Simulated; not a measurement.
# Br2S2Te, a composed functional with spin-orbit coupling: a self-consistent calculation at fixed positions

Program: an electronic-structure code (development build), plane waves with its own PAW datasets. The cell is a known structure type with other elements put in, at an estimated volume. It was generated, and needn't be a real material.

## Input

Lengths are in Å, energies in eV and positions fractional. Keys for the starting density, mixing and convergence are left out.

```yaml
crystal:
  lattice:
    - [4.140279, 0.0, 0.0]
    - [-2.07014, 3.585593, 0.0]
    - [-2.07014, 1.195198, 9.613139]
  atoms:
    - { symbol: Br, position: [0.39806, 0.60194, 0.19418] }
    - { symbol: Br, position: [0.60194, 0.39806, 0.80582] }
    - { symbol: S, position: [0.2116, 0.7884, 0.6348] }
    - { symbol: S, position: [0.7884, 0.2116, 0.3652] }
    - { symbol: Te, position: [0.0, 0.0, 0.0] }
kpoints:
  mp_grid: { grid: [3, 3, 1], shift: [0, 0, 0] }
magnetization:
  noncollinear: true
  spin_orbit: true
scf:
  occupations: { method: fermi_dirac }
hamiltonian:
  pseudopotentials: { kind: paw_fr }
  xc:
    exchange: pbe
    correlation: pbe
    exx: [{ coeff: 0.256, omega: 0.909 }, { coeff: 0.138 }]
basis:
  ecutwfc: 420
```

## Result

The hybrid ran on the mesh above. Its free energy and density were then corrected to a 5×5×2 mesh, by adding the change that a PBE run showed between the two meshes.

- Free energy: -14348.9379 eV per cell, -2869.7876 eV per atom (its zero depends on the PAW datasets)
- Valence electrons: 42
- k-points at the start of the run: 4
- Spin: spinor wavefunctions, with every site's spin moment under 0.01 μB

Electrons near each atom are the smooth valence density's integral over a sphere (radii in Å: Br 1.40, S 1.32, Te 1.40). The spheres may overlap, only waves up to 11 Å⁻¹ are summed, and the values aren't ionic charges.

| Atom | Electrons |
|---|---|
| Br 1 | 5.86 |
| Br 2 | 5.86 |
| S 3 | 4.81 |
| S 4 | 4.81 |
| Te 5 | 13.83 |

Long-wave Fourier components of the smooth valence density, as its integral over the cell times exp(-iG·r), in electrons:

| h k l | d, Å | Re | Im |
|---|---|---|---|
| 0 0 1 | 9.613 | 11.9 | 0.00 |
| 0 0 2 | 4.807 | 4.15 | 0.00 |
| 0 1 0 | 3.558 | 6.38 | 0.00 |
| 1 0 0 | 3.558 | 6.38 | 0.00 |
| 1 -1 -1 | 3.558 | 6.38 | 0.00 |
| 1 0 -1 | 3.480 | 6.84 | 0.00 |
| 1 -1 0 | 3.480 | 6.86 | 0.00 |
| 0 1 1 | 3.480 | 6.84 | 0.00 |
| 1 -1 -2 | 3.211 | 7.82 | 0.00 |
| 0 1 -1 | 3.211 | 7.81 | 0.00 |
| 1 0 1 | 3.211 | 7.81 | 0.00 |
| 0 0 3 | 3.204 | 9.04 | 0.00 |
| 0 1 2 | 3.045 | 19.8 | 0.00 |
| 1 0 -2 | 3.045 | 19.8 | 0.00 |

A later search on this cell and these settings reached a lower state, so the state above isn't the ground state.
